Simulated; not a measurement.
# Lu4Ba3O9, r2SCAN: a self-consistent calculation at fixed positions

Program: an electronic-structure code (development build), plane waves with its own PAW datasets. The cell matches entry 2002320 of the Crystallography Open Database, at 1.032 times its volume per atom.

## Input

Lengths are in Å, energies in eV and positions fractional. Keys for the starting density, mixing and convergence are left out.

```yaml
crystal:
  lattice:
    - [3.046821, 5.277246, 0.0]
    - [-3.046821, 5.277246, 0.0]
    - [0.0, -3.518164, 8.338084]
  atoms:
    - { symbol: Lu, position: [0.4373, 0.4373, 0.3119] }
    - { symbol: Ba, position: [0.0, 0.0, 0.0] }
    - { symbol: Lu, position: [0.868, 0.868, 0.604] }
    - { symbol: Ba, position: [0.1747, 0.1747, 0.5241] }
    - { symbol: Lu, position: [0.7331, 0.7331, 0.1993] }
    - { symbol: Lu, position: [0.3178, 0.3178, 0.9534] }
    - { symbol: Ba, position: [0.5868, 0.5868, 0.7604] }
    - { symbol: O, position: [0.146, 0.032, 0.771] }
    - { symbol: O, position: [0.593, 0.146, 0.771] }
    - { symbol: O, position: [0.032, 0.593, 0.771] }
    - { symbol: O, position: [0.112, 0.592, 0.417] }
    - { symbol: O, position: [0.713, 0.112, 0.417] }
    - { symbol: O, position: [0.592, 0.713, 0.417] }
    - { symbol: O, position: [0.056, 0.476, 0.108] }
    - { symbol: O, position: [0.576, 0.056, 0.108] }
    - { symbol: O, position: [0.476, 0.576, 0.108] }
kpoints:
  mp_grid: { grid: [4, 4, 2], shift: [0.5, 0.5, 0.0] }
magnetization:
  spin_polarized: false
scf:
  occupations: { method: fermi_dirac }
  lower_state_search: "off"
hamiltonian:
  pseudopotentials: { kind: paw }
  xc: r2scan
basis:
  ecutwfc: 500
```

## Result

- Free energy: -82015.9212 eV per cell, -5125.9951 eV per atom (its zero depends on the PAW datasets)
- Energy extrapolated to zero smearing: -82015.9212 eV per cell
- Valence electrons: 184
- k-points at the start of the run: 16
- Spin: not polarised

Electrons near each atom are the smooth valence density's integral over a sphere (radii in Å: Lu 1.40, Ba 1.40, O 0.95). The spheres may overlap, only waves up to 11 Å⁻¹ are summed, and the values aren't ionic charges.

| Atom | Electrons |
|---|---|
| Lu 1 | 23.21 |
| Ba 2 | 7.42 |
| Lu 3 | 23.07 |
| Ba 4 | 7.38 |
| Lu 5 | 23.38 |
| Lu 6 | 23.24 |
| Ba 7 | 7.36 |
| O 8 | 5.69 |
| O 9 | 5.69 |
| O 10 | 5.69 |
| O 11 | 5.71 |
| O 12 | 5.71 |
| O 13 | 5.71 |
| O 14 | 5.79 |
| O 15 | 5.79 |
| O 16 | 5.79 |

Long-wave Fourier components of the smooth valence density, as its integral over the cell times exp(-iG·r), in electrons:

| h k l | d, Å | Re | Im |
|---|---|---|---|
| 0 0 1 | 8.338 | 3.64 | -15.6 |
| 0 1 0 | 5.164 | -15.2 | 9.13 |
| 1 0 0 | 5.164 | -15.2 | 9.13 |
| 1 1 -1 | 5.164 | -15.2 | -9.13 |
| 1 0 -1 | 4.862 | -22.8 | -49.8 |
| 0 1 -1 | 4.862 | -22.8 | -49.8 |
| 1 1 0 | 4.862 | -22.8 | 49.8 |
| 0 0 2 | 4.169 | -7.15 | -4.58 |
| 0 1 1 | 4.033 | -0.89 | 9.10 |
| 1 1 -2 | 4.033 | -0.89 | -9.10 |
| 1 0 1 | 4.033 | -0.89 | 9.10 |
| 1 0 -2 | 3.631 | -18.4 | 1.89 |
| 0 1 -2 | 3.631 | -18.4 | 1.89 |
| 1 1 1 | 3.631 | -18.4 | -1.89 |

This state isn't known to be the ground state.
